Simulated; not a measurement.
# IrLa2Pb8, PBE: a self-consistent calculation at fixed positions

Program: an electronic-structure code (development build), plane waves with its own PAW datasets. The cell is a known structure type with other elements put in, at an estimated volume. It was generated, and needn't be a real material.

## Input

Lengths are in Å, energies in eV and positions fractional. Keys for the starting density, mixing and convergence are left out.

```yaml
crystal:
  lattice:
    - [4.958488, 0.0, 0.0]
    - [0.0, 4.958488, 0.0]
    - [0.0, 0.0, 12.972567]
  atoms:
    - { symbol: Ir, position: [0.0, 0.0, 0.5] }
    - { symbol: La, position: [0.0, 0.0, 0.80526] }
    - { symbol: La, position: [0.0, 0.0, 0.19474] }
    - { symbol: Pb, position: [0.5, 0.0, 0.0] }
    - { symbol: Pb, position: [0.0, 0.5, 0.0] }
    - { symbol: Pb, position: [0.0, 0.5, 0.61836] }
    - { symbol: Pb, position: [0.5, 0.0, 0.61836] }
    - { symbol: Pb, position: [0.0, 0.5, 0.38164] }
    - { symbol: Pb, position: [0.5, 0.0, 0.38164] }
    - { symbol: Pb, position: [0.5, 0.5, 0.80366] }
    - { symbol: Pb, position: [0.5, 0.5, 0.19634] }
kpoints:
  mp_grid: { grid: [4, 4, 2], shift: [0.5, 0.5, 0.0] }
magnetization:
  spin_polarized: false
scf:
  occupations: { method: fermi_dirac }
  lower_state_search: "off"
hamiltonian:
  pseudopotentials: { kind: paw }
  xc: pbe
basis:
  ecutwfc: 420
```

## Result

- Free energy: -119689.6827 eV per cell, -10880.8802 eV per atom (its zero depends on the PAW datasets)
- Energy extrapolated to zero smearing: -119689.5627 eV per cell
- Valence electrons: 151
- k-points at the start of the run: 6
- Spin: not polarised

Electrons near each atom are the smooth valence density's integral over a sphere (radii in Å: Ir 1.40, La 1.40, Pb 1.40). The spheres may overlap, only waves up to 11 Å⁻¹ are summed, and the values aren't ionic charges.

| Atom | Electrons |
|---|---|
| Ir 1 | 15.85 |
| La 2 | 8.20 |
| La 3 | 8.20 |
| Pb 4 | 12.02 |
| Pb 5 | 12.02 |
| Pb 6 | 12.07 |
| Pb 7 | 12.07 |
| Pb 8 | 12.07 |
| Pb 9 | 12.07 |
| Pb 10 | 12.05 |
| Pb 11 | 12.05 |

Long-wave Fourier components of the smooth valence density, as its integral over the cell times exp(-iG·r), in electrons:

| h k l | d, Å | Re | Im |
|---|---|---|---|
| 0 0 1 | 12.973 | -13.3 | 0.00 |
| 0 0 2 | 6.486 | 11.2 | 0.00 |
| 0 1 0 | 4.958 | 6.66 | 0.00 |
| 1 0 0 | 4.958 | 6.66 | 0.00 |
| 0 1 1 | 4.632 | -15.8 | 0.00 |
| 0 1 -1 | 4.632 | -15.8 | 0.00 |
| 1 0 1 | 4.632 | -15.8 | 0.00 |
| 1 0 -1 | 4.632 | -15.8 | 0.00 |
| 0 0 3 | 4.324 | 3.57 | 0.00 |
| 0 1 2 | 3.939 | 18.4 | 0.00 |
| 0 1 -2 | 3.939 | 18.4 | 0.00 |
| 1 0 2 | 3.939 | 18.4 | 0.00 |
| 1 0 -2 | 3.939 | 18.4 | 0.00 |
| 1 1 0 | 3.506 | -13.2 | 0.00 |

This state isn't known to be the ground state.
